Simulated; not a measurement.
# Pd2Sn2Ca2, r2SCAN: a self-consistent calculation at fixed positions

Program: an electronic-structure code (development build), plane waves with its own PAW datasets. The cell is a known structure type with other elements put in, then strained and with its atoms displaced. It was generated, and needn't be a real material.

## Input

Lengths are in Å, energies in eV and positions fractional. Keys for the starting density, mixing and convergence are left out.

```yaml
crystal:
  lattice:
    - [-2.132049, 3.504515, 3.757915]
    - [4.368682, -0.001654, 0.062083]
    - [2.129441, 3.437229, -3.697987]
  atoms:
    - { symbol: Pd, position: [0.890333, 0.71933, 0.530858] }
    - { symbol: Pd, position: [0.463121, 0.692116, 0.081693] }
    - { symbol: Sn, position: [0.305182, 0.002515, 0.280614] }
    - { symbol: Sn, position: [0.696511, 0.016026, 0.682946] }
    - { symbol: Ca, position: [0.321785, 0.30528, 0.699055] }
    - { symbol: Ca, position: [0.889047, 0.406617, 0.1117] }
kpoints:
  mp_grid: { grid: [4, 5, 4], shift: [0.0, 0.0, 0.0] }
magnetization:
  spin_polarized: false
scf:
  occupations: { method: fermi_dirac }
  lower_state_search: "off"
hamiltonian:
  pseudopotentials: { kind: paw }
  xc: r2scan
basis:
  ecutwfc: 500
```

## Result

- Free energy: -29695.1950 eV per cell, -4949.1992 eV per atom (its zero depends on the PAW datasets)
- Energy extrapolated to zero smearing: -29695.1559 eV per cell
- Valence electrons: 84
- k-points at the start of the run: 42
- Spin: not polarised

Electrons near each atom are the smooth valence density's integral over a sphere (radii in Å: Pd 1.40, Sn 1.40, Ca 1.40). The spheres may overlap, only waves up to 11 Å⁻¹ are summed, and the values aren't ionic charges.

| Atom | Electrons |
|---|---|
| Pd 1 | 17.61 |
| Pd 2 | 17.66 |
| Sn 3 | 12.70 |
| Sn 4 | 12.79 |
| Ca 5 | 8.68 |
| Ca 6 | 8.59 |

Long-wave Fourier components of the smooth valence density, as the integral over the cell of the density times exp(-iG·r), in electrons:

| h k l | d, Å | Re | Im |
|---|---|---|---|
| 1 0 0 | 5.144 | -8.15 | 4.25 |
| 0 0 1 | 5.055 | -4.98 | -2.95 |
| 0 1 0 | 3.824 | 4.20 | 15.1 |
| 1 0 -1 | 3.757 | -3.02 | -10.8 |
| 1 -1 -1 | 3.730 | -1.74 | 11.0 |
| 1 -1 0 | 3.698 | 0.99 | -0.30 |
| 0 1 1 | 3.695 | -3.02 | 0.15 |
| 1 0 1 | 3.470 | -26.0 | -5.04 |
| 1 1 0 | 2.679 | -11.5 | -2.95 |
| 0 1 -1 | 2.656 | -14.4 | -3.83 |
| 2 -1 -1 | 2.616 | -13.5 | -7.27 |
| 1 -1 -2 | 2.592 | -7.10 | -1.05 |
| 1 1 1 | 2.580 | -10.7 | -25.6 |
| 2 0 0 | 2.572 | -2.10 | 23.3 |

This state isn't known to be the ground state.
